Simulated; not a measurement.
# Ag4Be8, a composed functional: a self-consistent calculation at fixed positions

Program: an electronic-structure code (development build), plane waves with its own PAW datasets. The cell is a slab in vacuum. It was generated, and needn't be a real material.

## Input

Lengths are in Å, energies in eV and positions fractional. Keys for the starting density, mixing and convergence are left out.

```yaml
crystal:
  lattice:
    - [4.438316, 0.0, 0.0]
    - [0.131224, 4.320193, 0.0]
    - [0.0, 0.0, 22.60792067]
  atoms:
    - { symbol: Ag, position: [0.318483, 0.704036, 0.4484701] }
    - { symbol: Ag, position: [0.817141, 0.251451, 0.59406056] }
    - { symbol: Ag, position: [0.281107, 0.153546, 0.37597443] }
    - { symbol: Ag, position: [0.781846, 0.711774, 0.52383368] }
    - { symbol: Be, position: [0.074532, 0.189945, 0.48022416] }
    - { symbol: Be, position: [0.563992, 0.743739, 0.62402557] }
    - { symbol: Be, position: [0.555489, 0.1771, 0.490246] }
    - { symbol: Be, position: [0.043737, 0.707398, 0.61520122] }
    - { symbol: Be, position: [0.822915, 0.432439, 0.4128584] }
    - { symbol: Be, position: [0.291613, 0.955906, 0.55644676] }
    - { symbol: Be, position: [0.77079, 0.985369, 0.41387003] }
    - { symbol: Be, position: [0.308767, 0.455751, 0.55317918] }
kpoints:
  mp_grid: { grid: [4, 4, 1], shift: [0.0, 0.5, 0.0] }
magnetization:
  spin_polarized: false
scf:
  occupations: { method: gaussian, width: 0.1163 }
  lower_state_search: "off"
hamiltonian:
  pseudopotentials: { kind: paw }
  xc:
    exchange: { pbe: { weight: 1.0, kappa: 1.006, mu: 0.2783 } }
    correlation: pbe
efield:
  axis: 3
  dipole_correction: true
  amplitude: 0.162
basis:
  ecutwfc: 420
```

## Result

- Free energy: -31312.2171 eV per cell, -2609.3514 eV per atom (its zero depends on the PAW datasets)
- Energy extrapolated to zero smearing: -31312.1982 eV per cell
- Valence electrons: 92
- k-points at the start of the run: 8
- Spin: not polarised

Electrons near each atom are the smooth valence density's integral over a sphere (radii in Å: Ag 1.40, Be 1.31). The spheres may overlap, only waves up to 11 Å⁻¹ are summed, and the values aren't ionic charges.

| Atom | Electrons |
|---|---|
| Ag 1 | 18.35 |
| Ag 2 | 18.31 |
| Ag 3 | 18.11 |
| Ag 4 | 18.48 |
| Be 5 | 2.22 |
| Be 6 | 1.85 |
| Be 7 | 2.32 |
| Be 8 | 2.15 |
| Be 9 | 1.95 |
| Be 10 | 2.31 |
| Be 11 | 2.11 |
| Be 12 | 2.25 |

Long-wave Fourier components of the smooth valence density, as its integral over the cell times exp(-iG·r), in electrons:

| h k l | d, Å | Re | Im |
|---|---|---|---|
| 0 0 1 | 22.608 | -79.3 | -4.35 |
| 0 0 2 | 11.304 | 47.8 | 5.01 |
| 0 0 3 | 7.536 | -12.6 | -1.16 |
| 0 0 4 | 5.652 | -11.5 | -4.51 |
| 0 0 5 | 4.522 | 18.5 | 7.69 |
| 1 0 0 | 4.436 | -0.03 | 0.12 |
| 1 0 1 | 4.353 | -23.4 | 5.16 |
| 1 0 -1 | 4.353 | 23.4 | -9.89 |
| 0 1 0 | 4.320 | 1.32 | 1.32 |
| 0 1 1 | 4.243 | 1.24 | -11.8 |
| 0 1 -1 | 4.243 | 0.47 | -0.44 |
| 1 0 2 | 4.130 | 37.1 | -4.97 |
| 1 0 -2 | 4.130 | -37.3 | 19.7 |
| 0 1 2 | 4.035 | -9.14 | 25.2 |

This state isn't known to be the ground state.
